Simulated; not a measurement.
# RbAlF4, a composed functional: a self-consistent calculation at fixed positions

Program: an electronic-structure code (development build), plane waves with its own PAW datasets. The cell is strained, with displaced atoms. It was generated, and needn't be a real material.

## Input

Lengths are in Å, energies in eV and positions fractional. Keys for the starting density, mixing and convergence are left out.

```yaml
crystal:
  lattice:
    - [3.6132, -0.012077, -0.021922]
    - [-0.012077, 3.606521, -0.029365]
    - [-0.037785, -0.050615, 6.231307]
  atoms:
    - { symbol: Rb, position: [0.503338, 0.513422, 0.502433] }
    - { symbol: Al, position: [0.005136, 0.011426, 0.002507] }
    - { symbol: F, position: [0.50095, 0.99626, 0.997974] }
    - { symbol: F, position: [0.99437, 0.512905, 0.001768] }
    - { symbol: F, position: [0.99706, 0.001827, 0.289005] }
    - { symbol: F, position: [0.995894, 0.003092, 0.719874] }
kpoints:
  mp_grid: { grid: [3, 3, 2], shift: [0, 0, 0] }
magnetization:
  spin_polarized: false
scf:
  occupations: { method: methfessel_paxton, width: 0.0277 }
hamiltonian:
  pseudopotentials: { kind: paw }
  xc: { exchange: pbe, correlation: pbe, exx: { coeff: 0.229 } }
basis:
  ecutwfc: 420
```

## Result

The hybrid ran on the mesh above. Its free energy and density were then corrected to a 5×5×3 mesh, by adding the change that a PBE run showed between the two meshes.

- Free energy: -7049.8039 eV per cell, -1174.9673 eV per atom (its zero depends on the PAW datasets)
- Valence electrons: 40
- k-points at the start of the run: 10
- Spin: not polarised

Electrons near each atom are the smooth valence density's integral over a sphere (radii in Å: Rb 1.40, Al 1.40, F 0.96). The spheres may overlap, only waves up to 11 Å⁻¹ are summed, and the values aren't ionic charges.

| Atom | Electrons |
|---|---|
| Rb 1 | 7.47 |
| Al 2 | 4.87 |
| F 3 | 6.86 |
| F 4 | 6.86 |
| F 5 | 6.80 |
| F 6 | 6.81 |

Long-wave Fourier components of the smooth valence density, as its integral over the cell times exp(-iG·r), in electrons:

| h k l | d, Å | Re | Im |
|---|---|---|---|
| 0 0 1 | 6.230 | 5.08 | 0.18 |
| 1 0 0 | 3.613 | 7.68 | 0.60 |
| 0 1 0 | 3.606 | 7.72 | 0.82 |
| 0 1 -1 | 3.143 | 2.39 | 0.10 |
| 1 0 -1 | 3.142 | 2.47 | 0.21 |
| 0 0 2 | 3.115 | 5.78 | 0.45 |
| 1 0 1 | 3.109 | 2.32 | -0.06 |
| 0 1 1 | 3.099 | 2.39 | 0.36 |
| 1 -1 0 | 2.561 | 3.50 | 0.15 |
| 1 1 0 | 2.544 | 3.42 | -0.15 |
| 0 1 -2 | 2.377 | -11.4 | 0.07 |
| 1 0 -2 | 2.374 | -11.5 | -0.29 |
| 1 1 -1 | 2.372 | -14.3 | 0.31 |
| 1 -1 1 | 2.371 | -14.3 | -0.57 |

This state isn't known to be the ground state.
